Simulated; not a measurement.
# FTa, a composed functional: a self-consistent calculation at fixed positions

Program: an electronic-structure code (development build), plane waves with its own PAW datasets. The system is an isolated atom, molecule or cluster in a periodic box.

## Input

Lengths are in Å, energies in eV and positions fractional. Keys for the starting density, mixing and convergence are left out.

```yaml
crystal:
  lattice:
    - [9.465751, 0.0, 0.0]
    - [0.0, 13.409712, 0.0]
    - [0.0, 0.0, 10.288768]
  atoms:
    - { symbol: F, position: [0.840046, 0.87041, 0.13451] }
    - { symbol: Ta, position: [0.876463, 0.746571, 0.947874] }
kpoints:
  mp_grid: { grid: [1, 1, 1], shift: [0.0, 0.0, 0.0] }
magnetization:
  spin_polarized: false
scf:
  occupations: { method: fermi_dirac, width: 0.0105 }
  lower_state_search: "off"
hamiltonian:
  pseudopotentials: { kind: paw }
  xc: { exchange: { slater: 0.85, b88: 0.15 }, correlation: pbe }
basis:
  ecutwfc: 420
```

## Result

- Free energy: -10429.6106 eV per cell, -5214.8053 eV per atom (its zero depends on the PAW datasets)
- Energy extrapolated to zero smearing: -10429.5870 eV per cell
- Valence electrons: 20
- k-points at the start of the run: 1
- Spin: not polarised

Electrons near each atom are the smooth valence density's integral over a sphere (radii in Å: F 0.96, Ta 1.40). The spheres may overlap, only waves up to 11 Å⁻¹ are summed, and the values aren't ionic charges.

| Atom | Electrons |
|---|---|
| F 1 | 6.49 |
| Ta 2 | 10.50 |

Long-wave Fourier components of the smooth valence density, as its integral over the cell times exp(-iG·r), in electrons:

| h k l | d, Å | Re | Im |
|---|---|---|---|
| 0 1 0 | 13.410 | 4.72 | 17.4 |
| 0 0 1 | 10.289 | 15.9 | -1.59 |
| 1 0 0 | 9.466 | 12.1 | 14.1 |
| 0 1 1 | 8.163 | 3.17 | 10.4 |
| 0 1 -1 | 8.163 | 2.75 | 17.8 |
| 1 1 0 | 7.733 | -9.69 | 14.6 |
| 1 -1 0 | 7.733 | 14.5 | -6.77 |
| 1 0 1 | 6.966 | 11.7 | 10.8 |
| 1 0 -1 | 6.966 | 7.85 | 11.4 |
| 0 2 0 | 6.705 | -11.1 | 6.44 |
| 1 1 1 | 6.182 | -5.59 | 10.2 |
| 1 1 -1 | 6.182 | -10.8 | 12.4 |
| 1 -1 1 | 6.182 | 14.6 | -9.04 |
| 1 -1 -1 | 6.182 | 7.82 | -3.66 |

This state isn't known to be the ground state.
